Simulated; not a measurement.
# O2CCl2, r2SCAN: a self-consistent calculation at fixed positions

Program: an electronic-structure code (development build), plane waves with its own PAW datasets. The system is an isolated atom, molecule or cluster in a periodic box. It carries a charge of +1 e.

## Input

Lengths are in Å, energies in eV and positions fractional. Keys for the starting density, mixing and convergence are left out.

```yaml
crystal:
  lattice:
    - [13.49744, 0.0, 0.0]
    - [0.0, 13.993519, 0.0]
    - [0.0, 0.0, 12.280691]
  atoms:
    - { symbol: O, position: [0.487831266, 0.448677099, 0.552248826] }
    - { symbol: C, position: [0.475962744, 0.551036234, 0.521742515] }
    - { symbol: O, position: [0.40738789, 0.607054243, 0.537339954] }
    - { symbol: Cl, position: [0.436083254, 0.392945757, 0.447751174] }
    - { symbol: Cl, position: [0.59261211, 0.599407079, 0.469820504] }
kpoints:
  mp_grid: { grid: [1, 1, 1], shift: [0.0, 0.0, 0.0] }
magnetization:
  spin_polarized: false
scf:
  occupations: { method: fermi_dirac }
  lower_state_search: "off"
hamiltonian:
  pseudopotentials: { kind: paw }
  xc: r2scan
total_charge: 1
basis:
  ecutwfc: 500
```

## Result

- Free energy: -3542.9284 eV per cell, -708.5857 eV per atom (its zero depends on the PAW datasets)
- Energy extrapolated to zero smearing: -3542.8409 eV per cell
- Valence electrons: 29
- k-points at the start of the run: 1
- Spin: not polarised

Electrons near each atom are the smooth valence density's integral over a sphere (radii in Å: O 0.95, C 1.06, Cl 1.28). The spheres may overlap, only waves up to 11 Å⁻¹ are summed, and the values aren't ionic charges.

| Atom | Electrons |
|---|---|
| O 1 | 5.68 |
| C 2 | 4.81 |
| O 3 | 5.81 |
| Cl 4 | 6.28 |
| Cl 5 | 6.10 |

Long-wave Fourier components of the smooth valence density, as the integral over the cell of the density times exp(-iG·r), in electrons:

| h k l | d, Å | Re | Im |
|---|---|---|---|
| 0 1 0 | 13.993 | -23.9 | 2.82 |
| 1 0 0 | 13.497 | -25.6 | -3.17 |
| 0 0 1 | 12.281 | -27.1 | 0.50 |
| 1 1 0 | 9.715 | 19.8 | 0.64 |
| 1 -1 0 | 9.715 | 22.7 | 4.37 |
| 0 1 1 | 9.230 | 21.5 | -3.60 |
| 0 1 -1 | 9.230 | 23.3 | -2.11 |
| 1 0 1 | 9.084 | 24.8 | 2.31 |
| 1 0 -1 | 9.084 | 23.1 | 3.57 |
| 1 1 1 | 7.619 | -18.5 | 1.67 |
| 1 1 -1 | 7.619 | -18.7 | -2.44 |
| 1 -1 1 | 7.619 | -22.6 | -4.64 |
| 1 -1 -1 | 7.619 | -19.7 | -3.89 |
| 0 2 0 | 6.997 | 11.6 | -4.10 |

This state isn't known to be the ground state.
